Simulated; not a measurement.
# Se16Ni4V8, a composed functional: a self-consistent calculation at fixed positions

Program: an electronic-structure code (development build), plane waves with its own PAW datasets. The cell is a crystal's, with a point defect. It was generated, and needn't be a real material.

## Input

Lengths are in Å, energies in eV and positions fractional. Keys for the starting density, mixing and convergence are left out.

```yaml
crystal:
  lattice:
    - [-0.039328, 6.998777, -0.011013]
    - [6.597104, -1.786708, 0.024174]
    - [-0.994002, 1.772587, -11.267641]
  atoms:
    - { symbol: Se, position: [0.03437, 0.011062, 0.007275] }
    - { symbol: Ni, position: [0.015731, 0.498775, 0.49662] }
    - { symbol: Ni, position: [0.537953, 0.0173, 0.011908] }
    - { symbol: Ni, position: [0.470592, 0.491014, 0.486283] }
    - { symbol: V, position: [0.340367, 0.64864, 0.141923] }
    - { symbol: V, position: [0.366454, 0.136166, 0.640017] }
    - { symbol: V, position: [0.890248, 0.641438, 0.155195] }
    - { symbol: V, position: [0.888757, 0.133281, 0.632712] }
    - { symbol: V, position: [0.159812, 0.841432, 0.34503] }
    - { symbol: V, position: [0.12061, 0.373171, 0.839221] }
    - { symbol: V, position: [0.659923, 0.895134, 0.33657] }
    - { symbol: V, position: [0.634006, 0.360378, 0.83135] }
    - { symbol: Se, position: [0.321514, 0.310021, 0.991366] }
    - { symbol: Se, position: [0.309371, 0.770165, 0.522067] }
    - { symbol: Se, position: [0.792801, 0.249652, 0.040306] }
    - { symbol: Se, position: [0.832326, 0.795074, 0.526237] }
    - { symbol: Se, position: [0.189972, 0.21975, 0.486701] }
    - { symbol: Se, position: [0.174308, 0.672803, 0.992857] }
    - { symbol: Se, position: [0.684276, 0.188589, 0.501276] }
    - { symbol: Se, position: [0.700564, 0.713986, 0.976246] }
    - { symbol: Se, position: [0.07441, 0.458352, 0.282474] }
    - { symbol: Se, position: [0.030779, 0.965687, 0.805466] }
    - { symbol: Se, position: [0.574629, 0.500526, 0.253797] }
    - { symbol: Se, position: [0.532367, 0.000745, 0.765228] }
    - { symbol: Ni, position: [0.459814, 0.978505, 0.205035] }
    - { symbol: Se, position: [0.458044, 0.47194, 0.70229] }
    - { symbol: Se, position: [0.940149, 0.009776, 0.232772] }
    - { symbol: Se, position: [0.922843, 0.52678, 0.742629] }
kpoints:
  mp_grid: { grid: [3, 3, 2], shift: [0.0, 0.5, 0.0] }
magnetization:
  spin_polarized: false
scf:
  occupations: { method: fermi_dirac }
  lower_state_search: "off"
hamiltonian:
  pseudopotentials: { kind: paw }
  xc:
    exchange: { pbe: { weight: 1.0, kappa: 0.813, mu: 0.1692 } }
    correlation: pbe
basis:
  ecutwfc: 420
```

## Result

- Free energy: -133540.7977 eV per cell, -4769.3142 eV per atom (its zero depends on the PAW datasets)
- Energy extrapolated to zero smearing: -133540.3255 eV per cell
- Valence electrons: 432
- k-points at the start of the run: 10
- Spin: not polarised

Electrons near each atom are the smooth valence density's integral over a sphere (radii in Å: Se 1.40, Ni 1.38, V 1.40). The spheres may overlap, only waves up to 11 Å⁻¹ are summed, and the values aren't ionic charges.

| Atom | Electrons |
|---|---|
| Se 1 | 15.19 |
| Ni 2 | 17.56 |
| Ni 3 | 17.80 |
| Ni 4 | 17.54 |
| V 5 | 12.40 |
| V 6 | 12.42 |
| V 7 | 12.23 |
| V 8 | 12.22 |
| V 9 | 12.00 |
| V 10 | 12.17 |
| V 11 | 12.30 |
| V 12 | 12.47 |
| Se 13 | 15.10 |
| Se 14 | 15.08 |
| Se 15 | 15.20 |
| Se 16 | 14.97 |
| Se 17 | 15.19 |
| Se 18 | 15.27 |
| Se 19 | 15.16 |
| Se 20 | 14.99 |
| Se 21 | 15.09 |
| Se 22 | 15.09 |
| Se 23 | 15.07 |
| Se 24 | 15.10 |
| Ni 25 | 17.68 |
| Se 26 | 15.27 |
| Se 27 | 15.35 |
| Se 28 | 15.24 |

Long-wave Fourier components of the smooth valence density, as its integral over the cell times exp(-iG·r), in electrons:

| h k l | d, Å | Re | Im |
|---|---|---|---|
| 0 0 1 | 11.262 | -0.15 | -3.87 |
| 1 0 0 | 6.689 | -0.24 | -1.71 |
| 0 1 0 | 6.560 | 0.06 | -3.05 |
| 1 0 1 | 6.106 | -3.80 | 7.28 |
| 0 1 -1 | 5.905 | -18.4 | 10.5 |
| 0 0 2 | 5.631 | 36.6 | -13.1 |
| 0 1 1 | 5.458 | 59.6 | -1.62 |
| 1 0 -1 | 5.452 | -0.40 | 7.58 |
| 1 -1 0 | 5.415 | -9.50 | 7.78 |
| 1 -1 1 | 5.261 | 12.7 | 6.18 |
| 1 0 2 | 4.609 | 7.65 | 3.63 |
| 1 -1 -1 | 4.572 | -23.2 | -15.8 |
| 0 1 -2 | 4.477 | -0.70 | 3.42 |
| 1 -1 2 | 4.306 | 1.85 | 27.5 |

This state isn't known to be the ground state.
